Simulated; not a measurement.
# Al15N16, PBE: a self-consistent calculation at fixed positions

Program: an electronic-structure code (development build), plane waves with its own PAW datasets. The cell is a crystal's, with a point defect. It was generated, and needn't be a real material.

## Input

Lengths are in Å, energies in eV and positions fractional. Keys for the starting density, mixing and convergence are left out.

```yaml
crystal:
  lattice:
    - [-4.40963803, 4.40963803, 4.40963803]
    - [4.40963803, -4.40963803, 4.40963803]
    - [4.40963803, 4.40963803, -4.40963803]
  atoms:
    - { symbol: Al, position: [0.0, 0.25, 0.75] }
    - { symbol: Al, position: [0.0, 0.5, 0.5] }
    - { symbol: Al, position: [0.0, 0.75, 0.25] }
    - { symbol: Al, position: [0.25, 0.0, 0.75] }
    - { symbol: Al, position: [0.25, 0.25, 0.5] }
    - { symbol: Al, position: [0.25, 0.5, 0.25] }
    - { symbol: Al, position: [0.25, 0.75, 0.0] }
    - { symbol: Al, position: [0.5, 0.0, 0.5] }
    - { symbol: Al, position: [0.5, 0.25, 0.25] }
    - { symbol: Al, position: [0.5, 0.5, 0.0] }
    - { symbol: Al, position: [0.5, 0.75, 0.75] }
    - { symbol: Al, position: [0.75, 0.0, 0.25] }
    - { symbol: Al, position: [0.75, 0.25, 0.0] }
    - { symbol: Al, position: [0.75, 0.5, 0.75] }
    - { symbol: Al, position: [0.75, 0.75, 0.5] }
    - { symbol: "N", position: [0.26575259, 0.26575259, 0.26575259], spin: 0.5 }
    - { symbol: "N", position: [0.25, 0.5, 0.0] }
    - { symbol: "N", position: [0.25, 0.75, 0.75] }
    - { symbol: "N", position: [0.25, 0.0, 0.5] }
    - { symbol: "N", position: [0.5, 0.25, 0.0] }
    - { symbol: "N", position: [0.5, 0.5, 0.75] }
    - { symbol: "N", position: [0.5, 0.75, 0.5] }
    - { symbol: "N", position: [0.5, 0.0, 0.25] }
    - { symbol: "N", position: [0.75, 0.25, 0.75] }
    - { symbol: "N", position: [0.75, 0.5, 0.5] }
    - { symbol: "N", position: [0.75, 0.75, 0.25] }
    - { symbol: "N", position: [0.73424741, 0.0, 0.0], spin: 0.5 }
    - { symbol: "N", position: [0.0, 0.25, 0.5] }
    - { symbol: "N", position: [0.0, 0.5, 0.25] }
    - { symbol: "N", position: [0.0, 0.73424741, 0.0], spin: 0.5 }
    - { symbol: "N", position: [0.0, 0.0, 0.73424741], spin: 0.5 }
kpoints:
  mp_grid: { grid: [3, 3, 3], shift: [0.5, 0.5, 0.5] }
magnetization:
  spin_polarized: true
scf:
  occupations: { method: fermi_dirac, width: 0.012 }
hamiltonian:
  pseudopotentials: { kind: paw }
  xc: pbe
basis:
  ecutwfc: 420
total_charge: -1
```

## Result

- Free energy: -14233.6928 eV per cell, -459.1514 eV per atom (its zero depends on the PAW datasets)
- Energy extrapolated to zero smearing: -14233.6917 eV per cell
- Valence electrons: 126
- k-points at the start of the run: 4
- Spin: collinear
- Total spin moment of the cell: about 2.0 μB

Electrons near each atom are the smooth valence density's integral over a sphere (radii in Å: Al 1.40, N 1.02). The spheres may overlap, only waves up to 11 Å⁻¹ are summed, and the values aren't ionic charges. The spin moments are the program's own, from other spheres that don't overlap.

| Atom | Electrons | Spin moment, μB |
|---|---|---|
| Al 1 | 3.40 | 0.00 |
| Al 2 | 3.34 | 0.00 |
| Al 3 | 3.40 | 0.00 |
| Al 4 | 3.40 | 0.00 |
| Al 5 | 3.40 | 0.00 |
| Al 6 | 3.40 | 0.00 |
| Al 7 | 3.40 | 0.00 |
| Al 8 | 3.34 | 0.00 |
| Al 9 | 3.40 | 0.00 |
| Al 10 | 3.34 | 0.00 |
| Al 11 | 3.40 | 0.00 |
| Al 12 | 3.40 | 0.00 |
| Al 13 | 3.40 | 0.00 |
| Al 14 | 3.40 | 0.00 |
| Al 15 | 3.40 | 0.00 |
| N 16 | 4.98 | 0.30 |
| N 17 | 5.15 | 0.02 |
| N 18 | 5.15 | 0.02 |
| N 19 | 5.15 | 0.02 |
| N 20 | 5.15 | 0.02 |
| N 21 | 5.15 | 0.02 |
| N 22 | 5.15 | 0.02 |
| N 23 | 5.15 | 0.02 |
| N 24 | 5.15 | 0.02 |
| N 25 | 5.15 | 0.02 |
| N 26 | 5.15 | 0.02 |
| N 27 | 4.98 | 0.30 |
| N 28 | 5.15 | 0.02 |
| N 29 | 5.15 | 0.02 |
| N 30 | 4.98 | 0.30 |
| N 31 | 4.98 | 0.30 |

Long-wave Fourier components of the smooth valence density, as its integral over the cell times exp(-iG·r), in electrons:

| h k l | d, Å | Re | Im |
|---|---|---|---|
| 0 0 1 | 6.236 | -2.82 | 0.00 |
| 0 1 0 | 6.236 | -2.82 | 0.00 |
| 0 1 -1 | 6.236 | -2.82 | 0.00 |
| 1 0 0 | 6.236 | -2.82 | 0.00 |
| 1 0 -1 | 6.236 | -2.82 | 0.00 |
| 1 -1 0 | 6.236 | -2.82 | 0.00 |
| 1 1 -1 | 4.410 | -3.00 | 0.00 |
| 1 -1 1 | 4.410 | -3.00 | 0.00 |
| 1 -1 -1 | 4.410 | -3.00 | 0.00 |
| 0 1 1 | 3.600 | -1.54 | 0.76 |
| 0 1 -2 | 3.600 | -1.54 | 0.76 |
| 1 0 1 | 3.600 | -1.54 | 0.76 |
| 1 0 -2 | 3.600 | -1.54 | 0.76 |
| 1 -2 0 | 3.600 | -1.54 | 0.76 |

This state isn't known to be the ground state.
